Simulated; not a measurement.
# P2TlCo2, PBE with spin-orbit coupling: a self-consistent calculation at fixed positions

Program: an electronic-structure code (development build), plane waves with its own PAW datasets. The cell is a known structure type with other elements put in, at an estimated volume. It was generated, and needn't be a real material.

## Input

Lengths are in Å, energies in eV and positions fractional. Keys for the starting density, mixing and convergence are left out.

```yaml
crystal:
  lattice:
    - [0.0, 3.617217, 0.0]
    - [3.617217, 0.0, 0.0]
    - [1.808608, 1.808608, -6.263654]
  atoms:
    - { symbol: P, position: [0.3474, 0.3474, 0.3052] }
    - { symbol: P, position: [0.6526, 0.6526, 0.6948] }
    - { symbol: Tl, position: [0.0, 0.0, 0.0] }
    - { symbol: Co, position: [0.75, 0.25, 0.5], spin: 3, spin_axis: [0.26732, 0.26732, -0.92579] }
    - { symbol: Co, position: [0.25, 0.75, 0.5], spin: 3, spin_axis: [0.26732, 0.26732, -0.92579] }
kpoints:
  mp_grid: { grid: [5, 5, 3], shift: [0.0, 0.0, 0.0] }
magnetization:
  noncollinear: true
  spin_orbit: true
scf:
  occupations: { method: fermi_dirac, width: 0.0944 }
hamiltonian:
  pseudopotentials: { kind: paw_fr }
  xc: pbe
basis:
  ecutwfc: 420
```

## Result

- Free energy: -23245.6765 eV per cell, -4649.1353 eV per atom (its zero depends on the PAW datasets)
- Energy extrapolated to zero smearing: -23245.6355 eV per cell
- Valence electrons: 57
- k-points at the start of the run: 24
- Spin: spinor wavefunctions, with every site's spin moment under 0.01 μB

Electrons near each atom are the smooth valence density's integral over a sphere (radii in Å: P 1.39, Tl 1.40, Co 1.39). The spheres may overlap, only waves up to 11 Å⁻¹ are summed, and the values aren't ionic charges.

| Atom | Electrons |
|---|---|
| P 1 | 5.09 |
| P 2 | 5.09 |
| Tl 3 | 11.20 |
| Co 4 | 17.47 |
| Co 5 | 17.47 |

Long-wave Fourier components of the smooth valence density, as its integral over the cell times exp(-iG·r), in electrons:

| h k l | d, Å | Re | Im |
|---|---|---|---|
| 0 0 1 | 6.264 | -23.2 | 0.00 |
| 0 1 0 | 3.475 | 5.27 | 0.00 |
| 1 0 0 | 3.475 | 5.27 | 0.00 |
| 0 1 1 | 3.475 | 5.27 | 0.00 |
| 1 0 1 | 3.475 | 5.27 | 0.00 |
| 0 0 2 | 3.132 | 30.0 | 0.00 |
| 0 1 -1 | 2.734 | 8.91 | 0.00 |
| 1 0 -1 | 2.734 | 8.91 | 0.00 |
| 0 1 2 | 2.734 | 8.91 | 0.00 |
| 1 0 2 | 2.734 | 8.91 | 0.00 |
| 1 -1 0 | 2.558 | -15.0 | 0.00 |
| 1 1 1 | 2.558 | -15.0 | 0.00 |
| 1 1 0 | 2.368 | 26.3 | 0.00 |
| 1 -1 1 | 2.368 | 26.3 | 0.00 |

This state isn't known to be the ground state.
